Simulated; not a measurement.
# Cl6V2Rb2, PBE: a self-consistent calculation at fixed positions

Program: an electronic-structure code (development build), plane waves with its own PAW datasets. The cell is a crystal's, with a point defect. It was generated, and needn't be a real material.

## Input

Lengths are in Å, energies in eV and positions fractional. Keys for the starting density, mixing and convergence are left out.

```yaml
crystal:
  lattice:
    - [3.423627, 6.32009, 0.221081]
    - [-3.680123, 6.468178, 0.104641]
    - [0.09714, 0.156887, 5.791453]
  atoms:
    - { symbol: Cl, position: [0.158581, 0.14736, 0.183266] }
    - { symbol: Cl, position: [0.838566, 0.310952, 0.714347] }
    - { symbol: Cl, position: [0.697055, 0.216019, 0.241006] }
    - { symbol: V, position: [0.854618, 0.798227, 0.753637] }
    - { symbol: Cl, position: [0.132086, 0.728156, 0.301153] }
    - { symbol: Cl, position: [0.340874, 0.833489, 0.75472] }
    - { symbol: Rb, position: [0.644381, 0.671573, 0.25193] }
    - { symbol: Rb, position: [0.3242, 0.322834, 0.763748] }
    - { symbol: V, position: [0.988776, 0.003642, 0.978644] }
    - { symbol: Cl, position: [0.975907, 0.04676, 0.488391] }
kpoints:
  mp_grid: { grid: [3, 3, 3], shift: [0.5, 0.0, 0.0] }
magnetization:
  spin_polarized: false
scf:
  occupations: { method: fermi_dirac }
  lower_state_search: "off"
hamiltonian:
  pseudopotentials: { kind: paw }
  xc: pbe
total_charge: 2
basis:
  ecutwfc: 420
```

## Result

- Free energy: -18848.2903 eV per cell, -1884.8290 eV per atom (its zero depends on the PAW datasets)
- Energy extrapolated to zero smearing: -18848.0638 eV per cell
- Valence electrons: 84
- k-points at the start of the run: 14
- Spin: not polarised

Electrons near each atom are the smooth valence density's integral over a sphere (radii in Å: Cl 1.28, V 1.40, Rb 1.40). The spheres may overlap, only waves up to 11 Å⁻¹ are summed, and the values aren't ionic charges.

| Atom | Electrons |
|---|---|
| Cl 1 | 6.22 |
| Cl 2 | 6.20 |
| Cl 3 | 6.23 |
| V 4 | 11.51 |
| Cl 5 | 6.12 |
| Cl 6 | 6.14 |
| Rb 7 | 7.42 |
| Rb 8 | 7.41 |
| V 9 | 11.99 |
| Cl 10 | 6.31 |

Long-wave Fourier components of the smooth valence density, as its integral over the cell times exp(-iG·r), in electrons:

| h k l | d, Å | Re | Im |
|---|---|---|---|
| 1 1 0 | 6.383 | 16.7 | 0.04 |
| 0 1 0 | 6.317 | 18.8 | 3.62 |
| 1 0 0 | 6.094 | 21.4 | 5.90 |
| 0 0 1 | 5.783 | 6.05 | 6.92 |
| 1 1 1 | 4.405 | -5.51 | -6.62 |
| 1 0 1 | 4.316 | 4.00 | 2.26 |
| 0 1 -1 | 4.275 | 10.4 | -3.35 |
| 0 1 1 | 4.256 | 4.26 | 0.36 |
| 1 1 -1 | 4.176 | 11.0 | 5.82 |
| 1 0 -1 | 4.083 | 5.07 | -5.55 |
| 1 2 0 | 3.719 | 9.86 | -6.17 |
| 2 1 0 | 3.583 | 10.3 | 6.80 |
| 1 -1 0 | 3.548 | 19.6 | -2.02 |
| 2 2 0 | 3.192 | -0.75 | -6.17 |

This state isn't known to be the ground state.
